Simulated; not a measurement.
# Pb2O6Rb4, PBE: a self-consistent calculation at fixed positions

Program: an electronic-structure code (development build), plane waves with its own PAW datasets. The cell is strained, with displaced atoms. It was generated, and needn't be a real material.

## Input

Lengths are in Å, energies in eV and positions fractional. Keys for the starting density, mixing and convergence are left out.

```yaml
crystal:
  lattice:
    - [5.35014, 3.687507, 0.227202]
    - [5.264852, -3.564161, -0.067609]
    - [-0.088514, -0.23647, -6.075265]
  atoms:
    - { symbol: Pb, position: [0.096555, 0.887183, 0.766212] }
    - { symbol: Pb, position: [0.891679, 0.081934, 0.276084] }
    - { symbol: O, position: [0.127934, 0.13619, 0.002611] }
    - { symbol: O, position: [0.890682, 0.853714, 0.499179] }
    - { symbol: O, position: [0.850511, 0.878446, 0.023656] }
    - { symbol: O, position: [0.138244, 0.143486, 0.505121] }
    - { symbol: O, position: [0.362412, 0.598644, 0.777731] }
    - { symbol: O, position: [0.602412, 0.374808, 0.295699] }
    - { symbol: Rb, position: [0.49403, 0.193786, 0.774082] }
    - { symbol: Rb, position: [0.494762, 0.820319, 0.244675] }
    - { symbol: Rb, position: [0.814121, 0.498633, 0.755288] }
    - { symbol: Rb, position: [0.201524, 0.467409, 0.27409] }
kpoints:
  mp_grid: { grid: [3, 3, 3], shift: [0.0, 0.5, 0.5] }
magnetization:
  spin_polarized: false
scf:
  occupations: { method: fermi_dirac }
  lower_state_search: "off"
hamiltonian:
  pseudopotentials: { kind: paw }
  xc: pbe
basis:
  ecutwfc: 420
```

## Result

- Free energy: -40284.7282 eV per cell, -3357.0607 eV per atom (its zero depends on the PAW datasets)
- Energy extrapolated to zero smearing: -40284.7280 eV per cell
- Valence electrons: 100
- k-points at the start of the run: 14
- Spin: not polarised

Electrons near each atom are the smooth valence density's integral over a sphere (radii in Å: Pb 1.40, O 0.95, Rb 1.40). The spheres may overlap, only waves up to 11 Å⁻¹ are summed, and the values aren't ionic charges.

| Atom | Electrons |
|---|---|
| Pb 1 | 12.23 |
| Pb 2 | 12.36 |
| O 3 | 5.54 |
| O 4 | 5.71 |
| O 5 | 5.60 |
| O 6 | 5.56 |
| O 7 | 5.60 |
| O 8 | 5.55 |
| Rb 9 | 7.54 |
| Rb 10 | 7.50 |
| Rb 11 | 7.49 |
| Rb 12 | 7.54 |

Long-wave Fourier components of the smooth valence density, as its integral over the cell times exp(-iG·r), in electrons:

| h k l | d, Å | Re | Im |
|---|---|---|---|
| 0 0 1 | 6.059 | -0.90 | -0.59 |
| 1 0 0 | 6.038 | 16.2 | -1.29 |
| 0 1 0 | 5.917 | 16.2 | -1.08 |
| 1 1 0 | 5.305 | 19.1 | 4.85 |
| 1 0 -1 | 4.464 | -10.5 | -2.50 |
| 0 1 1 | 4.341 | -5.99 | -0.69 |
| 0 1 -1 | 4.134 | 9.03 | 4.95 |
| 1 0 1 | 4.112 | 6.71 | 0.25 |
| 1 1 -1 | 4.048 | -1.78 | -1.55 |
| 1 1 1 | 3.937 | -0.45 | 0.32 |
| 1 -1 0 | 3.617 | 20.0 | -0.06 |
| 1 -1 -1 | 3.219 | -23.3 | 3.30 |
| 2 1 0 | 3.205 | 0.52 | 0.82 |
| 1 2 0 | 3.150 | 0.74 | 2.07 |

This state isn't known to be the ground state.
